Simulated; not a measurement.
# Br6SnHg2, revPBE with spin-orbit coupling: a self-consistent calculation at fixed positions

Program: an electronic-structure code (development build), plane waves with its own PAW datasets. The cell is a known structure type with other elements put in, at an estimated volume. It was generated, and needn't be a real material.

## Input

Lengths are in Å, energies in eV and positions fractional. Keys for the starting density, mixing and convergence are left out.

```yaml
crystal:
  lattice:
    - [0.0, 5.08759, 5.08759]
    - [5.08759, 0.0, 5.08759]
    - [5.08759, 5.08759, 0.0]
  atoms:
    - { symbol: Br, position: [0.74535, 0.25465, 0.25465] }
    - { symbol: Br, position: [0.25465, 0.74535, 0.25465] }
    - { symbol: Br, position: [0.25465, 0.74535, 0.74535] }
    - { symbol: Br, position: [0.74535, 0.25465, 0.74535] }
    - { symbol: Br, position: [0.25465, 0.25465, 0.74535] }
    - { symbol: Br, position: [0.74535, 0.74535, 0.25465] }
    - { symbol: Sn, position: [0.5, 0.5, 0.5] }
    - { symbol: Hg, position: [0.25, 0.25, 0.25] }
    - { symbol: Hg, position: [0.75, 0.75, 0.75] }
kpoints:
  mp_grid: { grid: [3, 3, 3], shift: [0.0, 0.0, 0.0] }
magnetization:
  noncollinear: true
  spin_orbit: true
scf:
  occupations: { method: methfessel_paxton, width: 0.0572 }
hamiltonian:
  pseudopotentials: { kind: paw_fr }
  xc: revpbe
basis:
  ecutwfc: 420
```

## Result

- Free energy: -50491.0302 eV per cell, -5610.1145 eV per atom (its zero depends on the PAW datasets)
- Energy extrapolated to zero smearing: -50491.0299 eV per cell
- Valence electrons: 96
- k-points at the start of the run: 4
- Spin: spinor wavefunctions, with every site's spin moment under 0.01 μB

Electrons near each atom are the smooth valence density's integral over a sphere (radii in Å: Br 1.40, Sn 1.40, Hg 1.40). The spheres may overlap, only waves up to 11 Å⁻¹ are summed, and the values aren't ionic charges.

| Atom | Electrons |
|---|---|
| Br 1 | 6.10 |
| Br 2 | 6.10 |
| Br 3 | 6.10 |
| Br 4 | 6.10 |
| Br 5 | 6.10 |
| Br 6 | 6.10 |
| Sn 7 | 12.49 |
| Hg 8 | 18.29 |
| Hg 9 | 18.29 |

Long-wave Fourier components of the smooth valence density, as its integral over the cell times exp(-iG·r), in electrons:

| h k l | d, Å | Re | Im |
|---|---|---|---|
| 0 0 1 | 5.875 | -12.7 | 0.00 |
| 0 1 0 | 5.875 | -12.7 | 0.00 |
| 1 0 0 | 5.875 | -12.7 | 0.00 |
| 1 1 1 | 5.875 | -12.7 | 0.00 |
| 0 1 1 | 5.088 | -12.0 | 0.00 |
| 1 0 1 | 5.088 | -12.0 | 0.00 |
| 1 1 0 | 5.088 | -12.0 | 0.00 |
| 0 1 -1 | 3.598 | 29.9 | 0.00 |
| 1 0 -1 | 3.598 | 29.9 | 0.00 |
| 1 1 2 | 3.598 | 29.9 | 0.00 |
| 1 2 1 | 3.598 | 29.9 | 0.00 |
| 1 -1 0 | 3.598 | 29.9 | 0.00 |
| 2 1 1 | 3.598 | 29.9 | 0.00 |
| 0 1 2 | 3.068 | -8.05 | 0.00 |

This state isn't known to be the ground state.
